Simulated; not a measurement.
# V4Ge2O8, PBE +U: a self-consistent calculation at fixed positions

Program: an electronic-structure code (development build), plane waves with its own PAW datasets. The cell is a known structure type with other elements put in, at an estimated volume. It was generated, and needn't be a real material.

## Input

Lengths are in Å, energies in eV and positions fractional. Keys for the starting density, mixing and convergence are left out.

```yaml
crystal:
  lattice:
    - [0.0, 4.23384592, 4.23384592]
    - [4.23384592, 0.0, 4.23384592]
    - [4.23384592, 4.23384592, 0.0]
  atoms:
    - { symbol: V, position: [0.5, 0.5, 0.5], spin: 2.0 }
    - { symbol: V, position: [0.0, 0.5, 0.5], spin: 2.0 }
    - { symbol: V, position: [0.5, 0.5, 0.0], spin: 2.0 }
    - { symbol: V, position: [0.5, 0.0, 0.5], spin: 2.0 }
    - { symbol: Ge, position: [0.125, 0.125, 0.125], spin: 0.0 }
    - { symbol: Ge, position: [0.875, 0.875, 0.875], spin: 0.0 }
    - { symbol: O, position: [0.2435, 0.2435, 0.2435], spin: 0.0 }
    - { symbol: O, position: [0.2305, 0.7565, 0.7565], spin: 0.0 }
    - { symbol: O, position: [0.2435, 0.2435, 0.7695], spin: 0.0 }
    - { symbol: O, position: [0.7565, 0.2305, 0.7565], spin: 0.0 }
    - { symbol: O, position: [0.7695, 0.2435, 0.2435], spin: 0.0 }
    - { symbol: O, position: [0.7565, 0.7565, 0.7565], spin: 0.0 }
    - { symbol: O, position: [0.2435, 0.7695, 0.2435], spin: 0.0 }
    - { symbol: O, position: [0.7565, 0.7565, 0.2305], spin: 0.0 }
kpoints:
  mp_grid: { grid: [4, 4, 4], shift: [0.0, 0.0, 0.0] }
magnetization:
  spin_polarized: true
scf:
  occupations: { method: methfessel_paxton, width: 0.0539 }
hamiltonian:
  pseudopotentials: { kind: paw }
  xc: pbe
  hubbard:
    projectors: all-electron-ortho-atomic
    sites: [{ species: V, l: d, u_eff: 1.33 }]
basis:
  ecutwfc: 420
```

## Result

- Free energy: -24780.2746 eV per cell, -1770.0196 eV per atom (its zero depends on the PAW datasets)
- Energy extrapolated to zero smearing: -24780.2746 eV per cell
- Valence electrons: 128
- k-points at the start of the run: 36 (the crystal's symmetry wasn't imposed)
- Spin: collinear
- Total spin moment of the cell: about 0.0 μB

Electrons near each atom are the smooth valence density's integral over a sphere (radii in Å: V 1.40, Ge 1.40, O 0.95). The spheres may overlap, only waves up to 11 Å⁻¹ are summed, and the values aren't ionic charges. The spin moments are the program's own, from other spheres that don't overlap.

| Atom | Electrons | Spin moment, μB |
|---|---|---|
| V 1 | 12.23 | -2.14 |
| V 2 | 12.23 | -2.14 |
| V 3 | 12.23 | 2.14 |
| V 4 | 12.23 | 2.14 |
| Ge 5 | 15.25 | 0.00 |
| Ge 6 | 15.25 | 0.00 |
| O 7 | 5.79 | 0.00 |
| O 8 | 5.79 | 0.00 |
| O 9 | 5.79 | 0.00 |
| O 10 | 5.79 | 0.00 |
| O 11 | 5.79 | 0.00 |
| O 12 | 5.79 | 0.00 |
| O 13 | 5.79 | 0.00 |
| O 14 | 5.79 | 0.00 |

Long-wave Fourier components of the smooth valence density, as its integral over the cell times exp(-iG·r), in electrons:

| h k l | d, Å | Re | Im |
|---|---|---|---|
| 0 0 1 | 4.889 | -2.26 | 0.00 |
| 0 1 0 | 4.889 | -2.26 | 0.00 |
| 1 0 0 | 4.889 | -2.26 | 0.00 |
| 1 1 1 | 4.889 | 2.26 | 0.00 |
| 0 1 -1 | 2.994 | 19.1 | 0.00 |
| 1 0 -1 | 2.994 | 19.2 | 0.00 |
| 1 1 2 | 2.994 | -19.2 | 0.00 |
| 1 2 1 | 2.994 | -19.2 | 0.00 |
| 1 -1 0 | 2.994 | 19.2 | 0.00 |
| 2 1 1 | 2.994 | -19.1 | 0.00 |
| 1 1 -1 | 2.553 | 27.8 | 0.00 |
| 1 2 0 | 2.553 | -27.8 | 0.00 |
| 2 1 0 | 2.553 | -27.8 | 0.00 |
| 2 2 1 | 2.553 | -27.8 | 0.00 |

This state isn't known to be the ground state.
